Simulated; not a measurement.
# ScGaNi2, r2SCAN: a self-consistent calculation at fixed positions

Program: an electronic-structure code (development build), plane waves with its own PAW datasets. The cell is a slab in vacuum. It was generated, and needn't be a real material.

## Input

Lengths are in Å, energies in eV and positions fractional. Keys for the starting density, mixing and convergence are left out.

```yaml
crystal:
  lattice:
    - [4.249727, 0.0, 0.0]
    - [2.117646, 3.6628, 0.0]
    - [0.0, 0.0, 15.092111]
  atoms:
    - { symbol: Sc, position: [0.811465, 0.784883, 0.210012] }
    - { symbol: Ga, position: [0.127311, 0.115915, 0.092623] }
    - { symbol: Ni, position: [0.521946, 0.494885, 0.149313] }
    - { symbol: Ni, position: [0.784387, 0.800647, 0.036877] }
kpoints:
  mp_grid: { grid: [5, 5, 1], shift: [0.5, 0.0, 0.0] }
magnetization:
  spin_polarized: false
scf:
  occupations: { method: fermi_dirac }
  lower_state_search: "off"
hamiltonian:
  pseudopotentials: { kind: paw }
  xc: r2scan
basis:
  ecutwfc: 500
```

## Result

- Free energy: -17619.8490 eV per cell, -4404.9622 eV per atom (its zero depends on the PAW datasets)
- Energy extrapolated to zero smearing: -17619.8095 eV per cell
- Valence electrons: 60
- k-points at the start of the run: 13
- Spin: not polarised

Electrons near each atom are the smooth valence density's integral over a sphere (radii in Å: Sc 1.40, Ga 1.40, Ni 1.38). The spheres may overlap, only waves up to 11 Å⁻¹ are summed, and the values aren't ionic charges.

| Atom | Electrons |
|---|---|
| Sc 1 | 9.52 |
| Ga 2 | 12.14 |
| Ni 3 | 17.72 |
| Ni 4 | 17.36 |

Long-wave Fourier components of the smooth valence density, as the integral over the cell of the density times exp(-iG·r), in electrons:

| h k l | d, Å | Re | Im |
|---|---|---|---|
| 0 0 1 | 15.092 | 41.2 | -35.8 |
| 0 0 2 | 7.546 | 6.34 | -40.0 |
| 0 0 3 | 5.031 | -11.0 | -20.3 |
| 0 0 4 | 3.773 | -6.31 | -4.31 |
| 1 0 0 | 3.679 | -1.96 | 16.0 |
| 1 1 0 | 3.673 | -3.32 | -0.03 |
| 0 1 0 | 3.663 | -1.28 | 13.9 |
| 1 0 1 | 3.574 | 8.30 | 15.6 |
| 1 0 -1 | 3.574 | -6.53 | 6.17 |
| 1 1 1 | 3.569 | -5.87 | -4.49 |
| 1 1 -1 | 3.569 | -3.67 | 2.63 |
| 0 1 1 | 3.559 | 8.23 | 14.8 |
| 0 1 -1 | 3.559 | -3.58 | 4.23 |
| 1 0 2 | 3.307 | 12.5 | 8.33 |

This state isn't known to be the ground state. Spin polarisation was switched off, and a magnetic state may lie much lower.
